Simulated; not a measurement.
# Pt4Cd4Sr4, a composed functional: a self-consistent calculation at fixed positions

Program: an electronic-structure code (development build), plane waves with its own PAW datasets. The cell is a known structure type with other elements put in, at an estimated volume, with no exact symmetry. It was generated, and needn't be a real material.

## Input

Lengths are in Å, energies in eV and positions fractional. Keys for the starting density, mixing and convergence are left out.

```yaml
crystal:
  lattice:
    - [7.54038164, -0.0008467, 0.0124696]
    - [-0.00050046, 4.46485365, -0.01154829]
    - [0.0142207, -0.02228072, 8.59207582]
  atoms:
    - { symbol: Pt, position: [0.33337, 0.220044, 0.415999] }
    - { symbol: Pt, position: [0.224964, 0.786872, 0.907193] }
    - { symbol: Pt, position: [0.755002, 0.302256, 0.148454] }
    - { symbol: Pt, position: [0.742384, 0.745402, 0.59809] }
    - { symbol: Cd, position: [0.157854, 0.263155, 0.059051] }
    - { symbol: Cd, position: [0.355976, 0.716167, 0.580225] }
    - { symbol: Cd, position: [0.66025, 0.206142, 0.415074] }
    - { symbol: Cd, position: [0.87894, 0.752448, 0.945393] }
    - { symbol: Sr, position: [0.983819, 0.24889, 0.676052] }
    - { symbol: Sr, position: [0.457229, 0.742691, 0.210078] }
    - { symbol: Sr, position: [0.543499, 0.238063, 0.806408] }
    - { symbol: Sr, position: [0.938758, 0.711102, 0.313734] }
kpoints:
  mp_grid: { grid: [3, 4, 2], shift: [0.0, 0.0, 0.0] }
magnetization:
  spin_polarized: false
scf:
  occupations: { method: fermi_dirac }
  lower_state_search: "off"
hamiltonian:
  pseudopotentials: { kind: paw }
  xc: { exchange: r2scan, correlation: pbe }
basis:
  ecutwfc: 500
```

## Result

- Free energy: -97435.1546 eV per cell, -8119.5962 eV per atom (its zero depends on the PAW datasets)
- Energy extrapolated to zero smearing: -97435.0879 eV per cell
- Valence electrons: 192
- k-points at the start of the run: 14
- Spin: not polarised

Electrons near each atom are the smooth valence density's integral over a sphere (radii in Å: Pt 1.40, Cd 1.40, Sr 1.40). The spheres may overlap, only waves up to 11 Å⁻¹ are summed, and the values aren't ionic charges.

| Atom | Electrons |
|---|---|
| Pt 1 | 17.13 |
| Pt 2 | 17.06 |
| Pt 3 | 17.14 |
| Pt 4 | 17.10 |
| Cd 5 | 18.85 |
| Cd 6 | 18.87 |
| Cd 7 | 19.20 |
| Cd 8 | 18.82 |
| Sr 9 | 8.10 |
| Sr 10 | 8.13 |
| Sr 11 | 8.04 |
| Sr 12 | 8.19 |

Long-wave Fourier components of the smooth valence density, as its integral over the cell times exp(-iG·r), in electrons:

| h k l | d, Å | Re | Im |
|---|---|---|---|
| 0 0 1 | 8.592 | -3.79 | -4.54 |
| 1 0 0 | 7.540 | -3.81 | 4.87 |
| 1 0 1 | 5.677 | 45.9 | -3.58 |
| 1 0 -1 | 5.658 | 29.7 | -14.2 |
| 0 1 0 | 4.465 | -0.55 | 0.85 |
| 0 0 2 | 4.296 | 34.9 | -1.24 |
| 0 1 -1 | 3.970 | 32.6 | 0.81 |
| 0 1 1 | 3.954 | -38.6 | 6.02 |
| 1 -1 0 | 3.842 | -6.28 | -11.2 |
| 1 1 0 | 3.841 | 0.14 | 5.50 |
| 2 0 0 | 3.770 | -40.9 | 14.5 |
| 1 0 2 | 3.738 | 11.6 | -16.4 |
| 1 0 -2 | 3.727 | -1.71 | -10.1 |
| 1 -1 1 | 3.515 | -0.12 | -1.99 |

This state isn't known to be the ground state.
